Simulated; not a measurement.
# Sr2F2Zn2P2, a composed functional: a self-consistent calculation at fixed positions

Program: an electronic-structure code (development build), plane waves with its own PAW datasets. The cell is strained, with displaced atoms. It was generated, and needn't be a real material.

## Input

Lengths are in Å, energies in eV and positions fractional. Keys for the starting density, mixing and convergence are left out.

```yaml
crystal:
  lattice:
    - [3.877341, -0.006935, -0.046215]
    - [-0.006935, 4.069107, -0.049295]
    - [-0.103301, -0.110185, 9.149769]
  atoms:
    - { symbol: Sr, position: [0.27112, 0.283912, 0.347649] }
    - { symbol: Sr, position: [0.679849, 0.754177, 0.656934] }
    - { symbol: F, position: [0.246765, 0.753438, 0.505645] }
    - { symbol: F, position: [0.775571, 0.237766, 0.512622] }
    - { symbol: Zn, position: [0.295022, 0.808733, 0.994375] }
    - { symbol: Zn, position: [0.760356, 0.221287, 0.003948] }
    - { symbol: P, position: [0.734739, 0.744519, 0.165197] }
    - { symbol: P, position: [0.244466, 0.268083, 0.840803] }
kpoints:
  mp_grid: { grid: [5, 5, 2], shift: [0.0, 0.5, 0.0] }
magnetization:
  spin_polarized: false
scf:
  occupations: { method: cold, width: 0.0194 }
  lower_state_search: "off"
hamiltonian:
  pseudopotentials: { kind: paw }
  xc: { exchange: { rpw86: 0.14, slater: 0.86 }, correlation: vwn5 }
basis:
  ecutwfc: 420
```

## Result

- Free energy: -16545.2089 eV per cell, -2068.1511 eV per atom (its zero depends on the PAW datasets)
- Energy extrapolated to zero smearing: -16545.2089 eV per cell
- Valence electrons: 68
- k-points at the start of the run: 26
- Spin: not polarised

Electrons near each atom are the smooth valence density's integral over a sphere (radii in Å: Sr 1.40, F 0.96, Zn 1.40, P 1.39). The spheres may overlap, only waves up to 11 Å⁻¹ are summed, and the values aren't ionic charges.

| Atom | Electrons |
|---|---|
| Sr 1 | 8.07 |
| Sr 2 | 8.15 |
| F 3 | 6.74 |
| F 4 | 6.71 |
| Zn 5 | 11.54 |
| Zn 6 | 11.49 |
| P 7 | 4.58 |
| P 8 | 4.60 |

Long-wave Fourier components of the smooth valence density, as its integral over the cell times exp(-iG·r), in electrons:

| h k l | d, Å | Re | Im |
|---|---|---|---|
| 0 0 1 | 9.146 | 3.87 | 0.96 |
| 0 0 2 | 4.573 | 24.7 | -1.03 |
| 0 1 0 | 4.068 | 4.28 | -0.31 |
| 1 0 0 | 3.877 | -4.47 | -0.23 |
| 0 1 -1 | 3.751 | 9.98 | -1.61 |
| 0 1 1 | 3.684 | -0.25 | 0.54 |
| 1 0 -1 | 3.599 | 2.75 | 1.87 |
| 1 0 1 | 3.540 | -5.50 | -0.38 |
| 0 1 -2 | 3.077 | -5.25 | 0.30 |
| 0 0 3 | 3.049 | 11.4 | 2.00 |
| 0 1 2 | 3.004 | 15.9 | -1.90 |
| 1 0 -2 | 2.992 | -12.6 | -1.11 |
| 1 0 2 | 2.924 | 12.7 | 1.07 |
| 1 -1 0 | 2.812 | -15.3 | 4.94 |

This state isn't known to be the ground state.
